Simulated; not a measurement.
# Al2LaNi2, LDA with spin-orbit coupling: a self-consistent calculation at fixed positions

Program: an electronic-structure code (development build), plane waves with its own PAW datasets. The cell is a known structure type with other elements put in, then strained and with its atoms displaced. It was generated, and needn't be a real material.

## Input

Lengths are in Å, energies in eV and positions fractional. Keys for the starting density, mixing and convergence are left out.

```yaml
crystal:
  lattice:
    - [0.081041, 4.237797, -0.000348]
    - [4.296327, 0.081041, 0.048246]
    - [2.126775, 2.159865, -5.453656]
  atoms:
    - { symbol: Al, position: [0.741817, 0.304072, 0.502608] }
    - { symbol: Al, position: [0.273601, 0.763288, 0.503179] }
    - { symbol: La, position: [0.028341, 0.01809, 0.973858] }
    - { symbol: Ni, position: [0.435975, 0.465204, 0.2361], spin: 2, spin_axis: [0.34086, 0.34616, -0.87406] }
    - { symbol: Ni, position: [0.602015, 0.587821, 0.778883], spin: 2, spin_axis: [0.34086, 0.34616, -0.87406] }
kpoints:
  mp_grid: { grid: [5, 5, 4], shift: [0.0, 0.5, 0.0] }
magnetization:
  noncollinear: true
  spin_orbit: true
scf:
  occupations: { method: fermi_dirac }
hamiltonian:
  pseudopotentials: { kind: paw_fr }
  xc: lda
basis:
  ecutwfc: 420
```

## Result

- Free energy: -18655.8629 eV per cell, -3731.1726 eV per atom (its zero depends on the PAW datasets)
- Energy extrapolated to zero smearing: -18655.7961 eV per cell
- Valence electrons: 53
- k-points at the start of the run: 100
- Spin: spinor wavefunctions, with every site's spin moment under 0.01 μB

Electrons near each atom are the smooth valence density's integral over a sphere (radii in Å: Al 1.40, La 1.40, Ni 1.38). The spheres may overlap, only waves up to 11 Å⁻¹ are summed, and the values aren't ionic charges.

| Atom | Electrons |
|---|---|
| Al 1 | 2.14 |
| Al 2 | 2.11 |
| La 3 | 8.17 |
| Ni 4 | 17.63 |
| Ni 5 | 17.63 |

Long-wave Fourier components of the smooth valence density, as its integral over the cell times exp(-iG·r), in electrons:

| h k l | d, Å | Re | Im |
|---|---|---|---|
| 0 0 1 | 5.477 | 8.38 | 1.15 |
| 0 1 0 | 4.028 | -22.4 | 4.10 |
| 0 1 1 | 3.967 | -8.56 | 3.45 |
| 1 0 1 | 3.951 | -12.2 | 3.00 |
| 1 0 0 | 3.949 | -20.7 | 2.12 |
| 1 1 1 | 3.074 | 25.4 | -7.98 |
| 1 -1 0 | 2.959 | 29.7 | 0.85 |
| 0 1 -1 | 2.813 | 10.0 | -1.79 |
| 1 0 2 | 2.767 | 21.4 | -3.40 |
| 1 0 -1 | 2.764 | 13.2 | -1.87 |
| 0 1 2 | 2.751 | 23.3 | -4.62 |
| 0 0 2 | 2.738 | -21.2 | 3.41 |
| 1 1 0 | 2.699 | 18.9 | -5.56 |
| 1 1 2 | 2.663 | -5.64 | 3.69 |

This state isn't known to be the ground state.
